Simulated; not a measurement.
# SnLi, r2SCAN: a self-consistent calculation at fixed positions

Program: an electronic-structure code (development build), plane waves with its own PAW datasets. The cell is a known structure type with other elements put in, at an estimated volume. It was generated, and needn't be a real material.

## Input

Lengths are in Å, energies in eV and positions fractional. Keys for the starting density, mixing and convergence are left out.

```yaml
crystal:
  lattice:
    - [3.355348, 0.0, 0.0]
    - [0.0, 3.355348, 0.0]
    - [0.0, 0.0, 3.355348]
  atoms:
    - { symbol: Sn, position: [0.5, 0.5, 0.5] }
    - { symbol: Li, position: [0.0, 0.0, 0.0] }
kpoints:
  mp_grid: { grid: [5, 5, 5], shift: [0.0, 0.0, 0.0] }
magnetization:
  spin_polarized: false
scf:
  occupations: { method: fermi_dirac, width: 0.0265 }
  lower_state_search: "off"
hamiltonian:
  pseudopotentials: { kind: paw }
  xc: r2scan
basis:
  ecutwfc: 500
```

## Result

- Free energy: -6244.3435 eV per cell, -3122.1717 eV per atom (its zero depends on the PAW datasets)
- Energy extrapolated to zero smearing: -6244.3419 eV per cell
- Valence electrons: 17
- k-points at the start of the run: 10
- Spin: not polarised

Electrons near each atom are the smooth valence density's integral over a sphere (radii in Å: Sn 1.40, Li 1.40). The spheres may overlap, only waves up to 11 Å⁻¹ are summed, and the values aren't ionic charges.

| Atom | Electrons |
|---|---|
| Sn 1 | 12.25 |
| Li 2 | 2.77 |

Long-wave Fourier components of the smooth valence density, as the integral over the cell of the density times exp(-iG·r), in electrons:

| h k l | d, Å | Re | Im |
|---|---|---|---|
| 0 0 1 | 3.355 | -6.98 | 0.00 |
| 0 1 0 | 3.355 | -6.98 | 0.00 |
| 1 0 0 | 3.355 | -6.98 | 0.00 |
| 0 1 1 | 2.373 | 8.02 | 0.00 |
| 0 1 -1 | 2.373 | 8.02 | 0.00 |
| 1 0 1 | 2.373 | 8.02 | 0.00 |
| 1 0 -1 | 2.373 | 8.02 | 0.00 |
| 1 1 0 | 2.373 | 8.02 | 0.00 |
| 1 -1 0 | 2.373 | 8.02 | 0.00 |
| 1 1 1 | 1.937 | -3.49 | 0.00 |
| 1 1 -1 | 1.937 | -3.49 | 0.00 |
| 1 -1 1 | 1.937 | -3.49 | 0.00 |
| 1 -1 -1 | 1.937 | -3.49 | 0.00 |
| 0 0 2 | 1.678 | 5.39 | 0.00 |

This state isn't known to be the ground state.
